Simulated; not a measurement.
# CuCl2Ca2O2, PBE +U: a self-consistent calculation at fixed positions

Program: an electronic-structure code (development build), plane waves with its own PAW datasets. The cell is strained, with displaced atoms. It was generated, and needn't be a real material.

## Input

Lengths are in Å, energies in eV and positions fractional. Keys for the starting density, mixing and convergence are left out.

```yaml
crystal:
  lattice:
    - [0.007183, 3.954876, -0.033388]
    - [3.959194, 0.007183, 0.020387]
    - [1.943573, 2.045906, -7.660718]
  atoms:
    - { symbol: Cu, position: [0.424964, 0.568036, 0.978023], spin: 1.0 }
    - { symbol: Cl, position: [0.307001, 0.356619, 0.382713], spin: 0.0 }
    - { symbol: Cl, position: [0.697959, 0.722693, 0.615443], spin: 0.0 }
    - { symbol: Ca, position: [0.105199, 0.068717, 0.799162], spin: 0.0 }
    - { symbol: Ca, position: [0.908304, 0.909651, 0.248257], spin: 0.0 }
    - { symbol: O, position: [0.481075, 0.991441, 0.032488], spin: 0.0 }
    - { symbol: O, position: [0.964194, 0.555395, 0.980223], spin: 0.0 }
kpoints:
  mp_grid: { grid: [5, 5, 3], shift: [0.0, 0.0, 0.5] }
magnetization:
  spin_polarized: true
scf:
  occupations: { method: gaussian, width: 0.0955 }
hamiltonian:
  pseudopotentials: { kind: paw }
  xc: pbe
  hubbard:
    projectors: all-electron-ortho-atomic
    sites: [{ species: Cu, l: d, u_eff: 2.34 }]
basis:
  ecutwfc: 420
```

## Result

- Free energy: -13560.2988 eV per cell, -1937.1855 eV per atom (its zero depends on the PAW datasets)
- Energy extrapolated to zero smearing: -13560.2973 eV per cell
- Valence electrons: 65
- k-points at the start of the run: 38
- Spin: collinear
- Total spin moment of the cell: about 0.4 μB

Electrons near each atom are the smooth valence density's integral over a sphere (radii in Å: Cu 1.40, Cl 1.28, Ca 1.40, O 0.95). The spheres may overlap, only waves up to 11 Å⁻¹ are summed, and the values aren't ionic charges. The spin moments are the program's own, from other spheres that don't overlap.

| Atom | Electrons | Spin moment, μB |
|---|---|---|
| Cu 1 | 19.15 | 0.21 |
| Cl 2 | 6.25 | 0.00 |
| Cl 3 | 6.25 | 0.00 |
| Ca 4 | 8.51 | 0.00 |
| Ca 5 | 8.37 | 0.00 |
| O 6 | 5.59 | 0.08 |
| O 7 | 5.66 | 0.06 |

Eigenvalues of the Hubbard occupation matrices (spin up; spin down):

- Cu 1 3d: 0.88 0.98 0.99 1.00 1.00; 0.69 0.97 0.99 1.00 1.00

Long-wave Fourier components of the smooth valence density, as its integral over the cell times exp(-iG·r), in electrons:

| h k l | d, Å | Re | Im |
|---|---|---|---|
| 0 0 1 | 7.653 | 22.7 | 1.56 |
| 1 0 1 | 3.845 | -7.61 | -8.62 |
| 0 1 0 | 3.842 | -6.11 | 10.4 |
| 0 0 2 | 3.826 | 13.9 | 7.29 |
| 0 1 1 | 3.823 | -9.75 | 4.93 |
| 1 0 0 | 3.813 | -6.47 | -7.13 |
| 1 0 2 | 3.151 | -10.7 | -4.26 |
| 0 1 -1 | 3.144 | -9.13 | 8.65 |
| 0 1 2 | 3.112 | -16.2 | 1.31 |
| 1 0 -1 | 3.100 | -12.1 | -6.56 |
| 1 1 1 | 2.803 | 21.5 | -0.20 |
| 1 -1 0 | 2.793 | 17.4 | 8.68 |
| 1 -1 1 | 2.640 | -1.49 | 7.99 |
| 1 1 2 | 2.636 | -0.64 | 6.21 |

This state isn't known to be the ground state.
